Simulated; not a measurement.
# H2Mg4O5Al2Ag2, a composed functional: a self-consistent calculation at fixed positions

Program: an electronic-structure code (development build), plane waves with its own PAW datasets. The cell is a stack of two films. It was generated, and needn't be a real material.

## Input

Lengths are in Å, energies in eV and positions fractional. Keys for the starting density, mixing and convergence are left out.

```yaml
crystal:
  lattice:
    - [3.075066, -0.074263, 0.004158]
    - [-1.473212, -2.617462, -0.049319]
    - [0.030406, 0.398896, 22.330435]
  atoms:
    - { symbol: H, position: [0.34056, 0.205445, 0.125572] }
    - { symbol: H, position: [0.002186, 0.525172, 0.161917] }
    - { symbol: Mg, position: [0.685487, 0.86673, 0.257768] }
    - { symbol: Mg, position: [0.647425, 0.859316, 0.029999] }
    - { symbol: Mg, position: [0.015594, 0.543873, 0.373619] }
    - { symbol: Mg, position: [0.327731, 0.178778, 0.48785] }
    - { symbol: O, position: [0.990525, 0.518317, 0.545305] }
    - { symbol: O, position: [0.324852, 0.182243, 0.313353] }
    - { symbol: O, position: [0.350462, 0.18271, 0.079728] }
    - { symbol: O, position: [0.980243, 0.528724, 0.208197] }
    - { symbol: O, position: [0.651634, 0.840909, 0.434018] }
    - { symbol: Al, position: [0.375904, 0.161483, 0.843399] }
    - { symbol: Al, position: [0.049104, 0.495403, 0.744493] }
    - { symbol: Ag, position: [0.729379, 0.82508, 0.644691] }
    - { symbol: Ag, position: [0.709078, 0.832905, 0.937524] }
kpoints:
  mp_grid: { grid: [7, 7, 1], shift: [0.0, 0.5, 0.0] }
magnetization:
  spin_polarized: false
scf:
  occupations: { method: cold, width: 0.2585 }
  lower_state_search: "off"
hamiltonian:
  pseudopotentials: { kind: paw }
  xc: { exchange: rpw86, correlation: pbe }
basis:
  ecutwfc: 420
```

## Result

- Free energy: -27009.6969 eV per cell, -1800.6465 eV per atom (its zero depends on the PAW datasets)
- Energy extrapolated to zero smearing: -27009.6996 eV per cell
- Valence electrons: 116
- k-points at the start of the run: 25
- Spin: not polarised

Electrons near each atom are the smooth valence density's integral over a sphere (radii in Å: H 0.66, Mg 1.40, O 0.95, Al 1.40, Ag 1.40). The spheres may overlap, only waves up to 11 Å⁻¹ are summed, and the values aren't ionic charges.

| Atom | Electrons |
|---|---|
| H 1 | 0.91 |
| H 2 | 0.90 |
| Mg 3 | 9.60 |
| Mg 4 | 9.92 |
| Mg 5 | 9.28 |
| Mg 6 | 9.41 |
| O 7 | 5.51 |
| O 8 | 5.73 |
| O 9 | 5.85 |
| O 10 | 5.84 |
| O 11 | 5.73 |
| Al 12 | 2.05 |
| Al 13 | 1.97 |
| Ag 14 | 17.89 |
| Ag 15 | 18.28 |

Long-wave Fourier components of the smooth valence density, as its integral over the cell times exp(-iG·r), in electrons:

| h k l | d, Å | Re | Im |
|---|---|---|---|
| 0 0 1 | 22.320 | -5.79 | -8.57 |
| 0 0 2 | 11.160 | 16.0 | 1.65 |
| 0 0 3 | 7.440 | 22.2 | 16.0 |
| 0 0 4 | 5.580 | 1.48 | 13.5 |
| 0 0 5 | 4.464 | -4.95 | -13.1 |
| 0 0 6 | 3.720 | -2.54 | 7.65 |
| 0 0 7 | 3.188 | -32.1 | 6.20 |
| 0 0 8 | 2.790 | -2.10 | -11.8 |
| 1 0 0 | 2.716 | -5.98 | 24.2 |
| 1 0 -1 | 2.701 | 1.08 | 12.1 |
| 1 0 1 | 2.691 | -19.7 | 7.14 |
| 0 1 0 | 2.651 | 13.2 | 22.6 |
| 1 0 -2 | 2.648 | -11.8 | -0.13 |
| 0 1 -1 | 2.644 | 17.5 | 1.85 |

This state isn't known to be the ground state.
